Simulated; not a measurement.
# F8H6K2, a composed functional: a self-consistent calculation at fixed positions

Program: an electronic-structure code (development build), plane waves with its own PAW datasets. The cell is strained, with displaced atoms. It was generated, and needn't be a real material.

## Input

Lengths are in Å, energies in eV and positions fractional. Keys for the starting density, mixing and convergence are left out.

```yaml
crystal:
  lattice:
    - [3.689219, 2.08193, 3.841278]
    - [-3.705096, 2.009161, 3.896077]
    - [-0.070959, -4.383304, 4.028379]
  atoms:
    - { symbol: F, position: [0.581979, 0.929326, 0.249423] }
    - { symbol: F, position: [0.261019, 0.567419, 0.934567] }
    - { symbol: F, position: [0.933294, 0.232832, 0.577255] }
    - { symbol: F, position: [0.418016, 0.087733, 0.747016] }
    - { symbol: F, position: [0.739543, 0.431447, 0.074139] }
    - { symbol: F, position: [0.055906, 0.760849, 0.437587] }
    - { symbol: H, position: [0.4505, 0.047569, 0.256352] }
    - { symbol: H, position: [0.256573, 0.442816, 0.050433] }
    - { symbol: H, position: [0.042822, 0.25515, 0.450982] }
    - { symbol: H, position: [0.545312, 0.959346, 0.745208] }
    - { symbol: H, position: [0.758943, 0.533535, 0.952788] }
    - { symbol: H, position: [0.944805, 0.76099, 0.526493] }
    - { symbol: F, position: [0.246893, 0.244073, 0.244251] }
    - { symbol: F, position: [0.738845, 0.756711, 0.742249] }
    - { symbol: K, position: [0.996901, 0.998669, 0.996868] }
    - { symbol: K, position: [0.49618, 0.489865, 0.493435] }
kpoints:
  mp_grid: { grid: [3, 3, 3], shift: [0.5, 0.5, 0.5] }
magnetization:
  spin_polarized: false
scf:
  occupations: { method: cold, width: 0.1573 }
  lower_state_search: "off"
hamiltonian:
  pseudopotentials: { kind: paw }
  xc:
    exchange: { pbe: { weight: 1.0, kappa: 0.875, mu: 0.2259 } }
    correlation: { pbe: { weight: 1.0, beta: 0.0594 } }
basis:
  ecutwfc: 420
```

## Result

- Free energy: -9662.0167 eV per cell, -603.8760 eV per atom (its zero depends on the PAW datasets)
- Energy extrapolated to zero smearing: -9662.0167 eV per cell
- Valence electrons: 80
- k-points at the start of the run: 14
- Spin: not polarised

Electrons near each atom are the smooth valence density's integral over a sphere (radii in Å: F 0.96, H 0.66, K 1.40). The spheres may overlap, only waves up to 11 Å⁻¹ are summed, and the values aren't ionic charges.

| Atom | Electrons |
|---|---|
| F 1 | 6.86 |
| F 2 | 6.89 |
| F 3 | 6.89 |
| F 4 | 6.85 |
| F 5 | 6.93 |
| F 6 | 7.00 |
| H 7 | 1.19 |
| H 8 | 1.37 |
| H 9 | 1.32 |
| H 10 | 1.13 |
| H 11 | 1.57 |
| H 12 | 2.02 |
| F 13 | 6.75 |
| F 14 | 6.74 |
| K 15 | 7.84 |
| K 16 | 7.83 |

Long-wave Fourier components of the smooth valence density, as its integral over the cell times exp(-iG·r), in electrons:

| h k l | d, Å | Re | Im |
|---|---|---|---|
| 0 0 1 | 5.757 | -0.22 | 0.01 |
| 1 0 0 | 5.575 | -0.51 | 0.41 |
| 0 1 0 | 5.561 | 1.33 | -1.13 |
| 0 1 1 | 4.430 | -4.00 | 0.21 |
| 1 0 1 | 4.342 | -3.32 | -0.47 |
| 1 1 0 | 4.233 | -2.58 | 1.22 |
| 1 1 1 | 3.918 | 0.61 | -0.57 |
| 1 0 -1 | 3.736 | 3.96 | -0.79 |
| 1 -1 0 | 3.696 | 9.61 | -0.01 |
| 0 1 -1 | 3.675 | 3.89 | -0.86 |
| 1 -1 -1 | 3.145 | -0.41 | 0.49 |
| 1 -1 1 | 3.077 | -0.90 | 0.97 |
| 1 1 -1 | 3.059 | 0.31 | -0.86 |
| 0 0 2 | 2.878 | 2.69 | -1.50 |

This state isn't known to be the ground state.
